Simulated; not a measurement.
# B2O6Li2Cd2, a composed functional: a self-consistent calculation at fixed positions

Program: an electronic-structure code (development build), plane waves with its own PAW datasets. The cell is a known structure type with other elements put in, at an estimated volume, with no exact symmetry. It was generated, and needn't be a real material.

## Input

Lengths are in Å, energies in eV and positions fractional. Keys for the starting density, mixing and convergence are left out.

```yaml
crystal:
  lattice:
    - [1.97839745, 4.07524852, 2.6466863]
    - [6.15920856, -0.04684807, 0.01824267]
    - [-0.04991689, 0.12656918, -5.2735767]
  atoms:
    - { symbol: B, position: [0.190543, 0.739672, 0.931269] }
    - { symbol: B, position: [0.807251, 0.263643, 0.073871] }
    - { symbol: O, position: [0.367172, 0.817645, 0.849949] }
    - { symbol: O, position: [0.626238, 0.181894, 0.135088] }
    - { symbol: O, position: [0.269482, 0.701968, 0.22813] }
    - { symbol: O, position: [0.73073, 0.301642, 0.782563] }
    - { symbol: Li, position: [0.427168, 0.333964, 0.365652] }
    - { symbol: Li, position: [0.57284, 0.664493, 0.63991] }
    - { symbol: Cd, position: [0.16071, 0.231865, 0.738116] }
    - { symbol: Cd, position: [0.848552, 0.765098, 0.260352] }
    - { symbol: O, position: [0.050298, 0.3199, 0.289887] }
    - { symbol: O, position: [0.958588, 0.683398, 0.714635] }
kpoints:
  mp_grid: { grid: [4, 3, 4], shift: [0.5, 0.5, 0.5] }
magnetization:
  spin_polarized: false
scf:
  occupations: { method: fermi_dirac }
  lower_state_search: "off"
hamiltonian:
  pseudopotentials: { kind: paw }
  xc: { exchange: { pbe: 0.11, b88: 0.89 }, correlation: pbesol }
basis:
  ecutwfc: 420
```

## Result

- Free energy: -20713.0364 eV per cell, -1726.0864 eV per atom (its zero depends on the PAW datasets)
- Energy extrapolated to zero smearing: -20713.0364 eV per cell
- Valence electrons: 88
- k-points at the start of the run: 24
- Spin: not polarised

Electrons near each atom are the smooth valence density's integral over a sphere (radii in Å: B 1.15, O 0.95, Li 1.40, Cd 1.40). The spheres may overlap, only waves up to 11 Å⁻¹ are summed, and the values aren't ionic charges.

| Atom | Electrons |
|---|---|
| B 1 | 5.13 |
| B 2 | 5.21 |
| O 3 | 5.83 |
| O 4 | 5.86 |
| O 5 | 5.85 |
| O 6 | 5.86 |
| Li 7 | 3.72 |
| Li 8 | 3.76 |
| Cd 9 | 18.72 |
| Cd 10 | 18.71 |
| O 11 | 5.86 |
| O 12 | 5.88 |

Long-wave Fourier components of the smooth valence density, as its integral over the cell times exp(-iG·r), in electrons:

| h k l | d, Å | Re | Im |
|---|---|---|---|
| 0 1 0 | 5.589 | -2.71 | 0.12 |
| 0 0 1 | 4.499 | 4.13 | 0.30 |
| 1 0 -1 | 4.406 | -24.1 | 1.64 |
| 1 1 0 | 4.311 | -13.7 | 0.70 |
| 1 0 0 | 4.152 | 16.6 | -0.93 |
| 1 1 -1 | 3.953 | -14.5 | 0.30 |
| 0 1 1 | 3.930 | 23.9 | 0.05 |
| 0 1 -1 | 3.193 | -14.2 | -0.62 |
| 1 -1 -1 | 3.115 | -8.96 | -0.68 |
| 1 2 0 | 2.966 | -16.2 | 0.72 |
| 1 -1 0 | 2.814 | 6.41 | -1.15 |
| 0 2 0 | 2.794 | -47.3 | -0.20 |
| 1 2 -1 | 2.668 | 8.47 | -0.26 |
| 1 1 1 | 2.650 | 26.7 | 0.37 |

This state isn't known to be the ground state.
